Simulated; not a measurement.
# Si4O2, a composed functional: a self-consistent calculation at fixed positions

Program: an electronic-structure code (development build), plane waves with its own PAW datasets. The cell is a known structure type with other elements put in, at an estimated volume. It was generated, and needn't be a real material.

## Input

Lengths are in Å, energies in eV and positions fractional. Keys for the starting density, mixing and convergence are left out.

```yaml
crystal:
  lattice:
    - [3.591437, 0.0, 0.0]
    - [-1.795719, 3.110279, 0.0]
    - [0.0, 0.0, 8.797088]
  atoms:
    - { symbol: Si, position: [0.0, 0.0, 0.38] }
    - { symbol: Si, position: [0.0, 0.0, 0.62] }
    - { symbol: Si, position: [0.6667, 0.3333, 0.023] }
    - { symbol: Si, position: [0.3333, 0.6667, 0.977] }
    - { symbol: O, position: [0.6667, 0.3333, 0.306] }
    - { symbol: O, position: [0.3333, 0.6667, 0.694] }
kpoints:
  mp_grid: { grid: [4, 4, 1], shift: [0, 0, 0] }
magnetization:
  spin_polarized: false
scf:
  occupations: { method: fermi_dirac, width: 0.0553 }
hamiltonian:
  pseudopotentials: { kind: paw }
  xc: { exchange: pbesol, correlation: pbesol, exx: { coeff: 0.182 } }
basis:
  ecutwfc: 420
```

## Result

The hybrid ran on the mesh above. Its free energy and density were then corrected to a 6×6×2 mesh, by adding the change that a PBEsol run showed between the two meshes.

- Free energy: -3617.1035 eV per cell, -602.8506 eV per atom (its zero depends on the PAW datasets)
- Valence electrons: 28
- k-points at the start of the run: 7
- Spin: not polarised

Electrons near each atom are the smooth valence density's integral over a sphere (radii in Å: Si 1.40, O 0.95). The spheres may overlap, only waves up to 11 Å⁻¹ are summed, and the values aren't ionic charges.

| Atom | Electrons |
|---|---|
| Si 1 | 3.19 |
| Si 2 | 3.19 |
| Si 3 | 3.92 |
| Si 4 | 3.92 |
| O 5 | 5.47 |
| O 6 | 5.47 |

Long-wave Fourier components of the smooth valence density, as its integral over the cell times exp(-iG·r), in electrons:

| h k l | d, Å | Re | Im |
|---|---|---|---|
| 0 0 1 | 8.797 | -2.09 | 0.00 |
| 0 0 2 | 4.399 | -3.25 | 0.00 |
| 0 1 0 | 3.110 | -3.58 | 0.00 |
| 1 0 0 | 3.110 | -3.58 | 0.00 |
| 1 -1 0 | 3.110 | -3.62 | 0.00 |
| 0 1 1 | 2.932 | -8.18 | 0.00 |
| 0 1 -1 | 2.932 | 6.32 | 0.00 |
| 1 0 1 | 2.932 | 6.32 | 0.00 |
| 1 0 -1 | 2.932 | -8.18 | 0.00 |
| 1 -1 1 | 2.932 | -8.15 | 0.00 |
| 1 -1 -1 | 2.932 | 6.37 | 0.00 |
| 0 0 3 | 2.932 | 10.3 | 0.00 |
| 1 0 2 | 2.539 | -1.59 | 0.00 |
| 1 0 -2 | 2.539 | 6.79 | 0.00 |

This state isn't known to be the ground state.
